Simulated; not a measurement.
# Ta2I2O6, a composed functional: a self-consistent calculation at fixed positions

Program: an electronic-structure code (development build), plane waves with its own PAW datasets. The cell is a known structure type with other elements put in, then strained and with its atoms displaced. It was generated, and needn't be a real material.

## Input

Lengths are in Å, energies in eV and positions fractional. Keys for the starting density, mixing and convergence are left out.

```yaml
crystal:
  lattice:
    - [6.262172, 0.062129, -0.000382]
    - [0.062129, 6.25104, 0.016509]
    - [-0.000271, 0.0117, 4.474221]
  atoms:
    - { symbol: Ta, position: [0.006705, 0.003911, 0.004898] }
    - { symbol: Ta, position: [0.497029, 0.519405, 0.990629] }
    - { symbol: I, position: [0.010604, 0.502821, 0.473796] }
    - { symbol: I, position: [0.491124, 0.013287, 0.497112] }
    - { symbol: O, position: [0.008328, 0.985755, 0.475693] }
    - { symbol: O, position: [0.493717, 0.485088, 0.490441] }
    - { symbol: O, position: [0.257413, 0.772812, 0.984125] }
    - { symbol: O, position: [0.224417, 0.279517, 0.022477] }
    - { symbol: O, position: [0.73509, 0.22215, 0.997603] }
    - { symbol: O, position: [0.76962, 0.733331, 0.005467] }
kpoints:
  mp_grid: { grid: [2, 2, 3], shift: [0, 0, 0] }
magnetization:
  spin_polarized: false
scf:
  occupations: { method: fermi_dirac, width: 0.0207 }
hamiltonian:
  pseudopotentials: { kind: paw }
  xc:
    exchange: pbe
    correlation: pbe
    exx: [{ coeff: 0.285, omega: 0.423 }, { coeff: 0.057 }]
basis:
  ecutwfc: 420
```

## Result

The hybrid ran on the mesh above. Its free energy and density were then corrected to a 3×3×4 mesh, by adding the change that a PBE run showed between the two meshes.

- Free energy: -38295.2996 eV per cell, -3829.5300 eV per atom (its zero depends on the PAW datasets)
- Valence electrons: 96
- k-points at the start of the run: 8
- Spin: not polarised

Electrons near each atom are the smooth valence density's integral over a sphere (radii in Å: Ta 1.40, I 1.40, O 0.95). The spheres may overlap, only waves up to 11 Å⁻¹ are summed, and the values aren't ionic charges.

| Atom | Electrons |
|---|---|
| Ta 1 | 10.59 |
| Ta 2 | 10.43 |
| I 3 | 14.77 |
| I 4 | 14.79 |
| O 5 | 5.54 |
| O 6 | 5.52 |
| O 7 | 5.61 |
| O 8 | 5.51 |
| O 9 | 5.53 |
| O 10 | 5.53 |

Long-wave Fourier components of the smooth valence density, as its integral over the cell times exp(-iG·r), in electrons:

| h k l | d, Å | Re | Im |
|---|---|---|---|
| 1 0 0 | 6.261 | 0.78 | -2.90 |
| 0 1 0 | 6.250 | 0.24 | 0.11 |
| 0 0 1 | 4.474 | 2.30 | -3.62 |
| 1 1 0 | 4.468 | 1.79 | 1.48 |
| 1 -1 0 | 4.380 | 1.56 | -0.58 |
| 0 1 1 | 3.647 | -0.65 | 2.38 |
| 1 0 -1 | 3.641 | 1.13 | 4.55 |
| 1 0 1 | 3.640 | 0.69 | -1.50 |
| 0 1 -1 | 3.629 | 1.07 | 0.89 |
| 1 1 1 | 3.167 | 24.8 | -0.15 |
| 1 1 -1 | 3.156 | 24.0 | -4.86 |
| 1 -1 -1 | 3.136 | 24.0 | 3.29 |
| 2 0 0 | 3.131 | 24.7 | -1.39 |
| 0 2 0 | 3.125 | 24.9 | -1.92 |

This state isn't known to be the ground state.
